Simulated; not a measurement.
# GaH, a composed functional with spin-orbit coupling: a self-consistent calculation at fixed positions

Program: an electronic-structure code (development build), plane waves with its own PAW datasets. The cell is a known structure type with other elements put in, then strained and with its atoms displaced. It was generated, and needn't be a real material.

## Input

Lengths are in Å, energies in eV and positions fractional. Keys for the starting density, mixing and convergence are left out.

```yaml
crystal:
  lattice:
    - [-0.024521, 2.377143, 2.386803]
    - [2.362149, 0.006317, 2.355965]
    - [2.364048, 2.348204, 0.004417]
  atoms:
    - { symbol: Ga, position: [0.028288, 0.005673, 0.005495] }
    - { symbol: H, position: [0.544887, 0.483592, 0.488156] }
kpoints:
  mp_grid: { grid: [4, 4, 4], shift: [0, 0, 0] }
magnetization:
  noncollinear: true
  spin_orbit: true
scf:
  occupations: { method: fermi_dirac }
hamiltonian:
  pseudopotentials: { kind: paw_fr }
  xc: { exchange: pbesol, correlation: pbesol, exx: { coeff: 0.412 } }
basis:
  ecutwfc: 420
```

## Result

The hybrid ran on the mesh above. Its free energy and density were then corrected to a 6×7×7 mesh, by adding the change that a PBEsol run showed between the two meshes.

- Free energy: -3776.2525 eV per cell, -1888.1262 eV per atom (its zero depends on the PAW datasets)
- Valence electrons: 14
- k-points at the start of the run: 36
- Spin: spinor wavefunctions, with every site's spin moment under 0.01 μB

Electrons near each atom are the smooth valence density's integral over a sphere (radii in Å: Ga 1.40, H 0.66). The spheres may overlap, only waves up to 11 Å⁻¹ are summed, and the values aren't ionic charges.

| Atom | Electrons |
|---|---|
| Ga 1 | 11.63 |
| H 2 | 0.54 |

Long-wave Fourier components of the smooth valence density, as its integral over the cell times exp(-iG·r), in electrons:

| h k l | d, Å | Re | Im |
|---|---|---|---|
| 1 0 0 | 2.767 | 7.92 | -1.36 |
| 1 1 1 | 2.729 | 7.71 | -2.04 |
| 0 0 1 | 2.722 | 7.95 | -0.34 |
| 0 1 0 | 2.719 | 7.95 | -0.37 |
| 0 1 1 | 2.375 | 8.35 | -0.45 |
| 1 1 0 | 2.369 | 8.18 | -1.75 |
| 1 0 1 | 2.359 | 8.14 | -1.75 |
| 1 0 -1 | 1.687 | 6.26 | -0.96 |
| 2 1 1 | 1.684 | 5.76 | -2.60 |
| 1 -1 0 | 1.682 | 6.23 | -0.95 |
| 1 2 1 | 1.668 | 6.03 | -1.68 |
| 1 1 2 | 1.666 | 6.02 | -1.68 |
| 0 1 -1 | 1.659 | 6.23 | 0.00 |
| 1 -1 -1 | 1.441 | 5.03 | -0.48 |

This state isn't known to be the ground state.
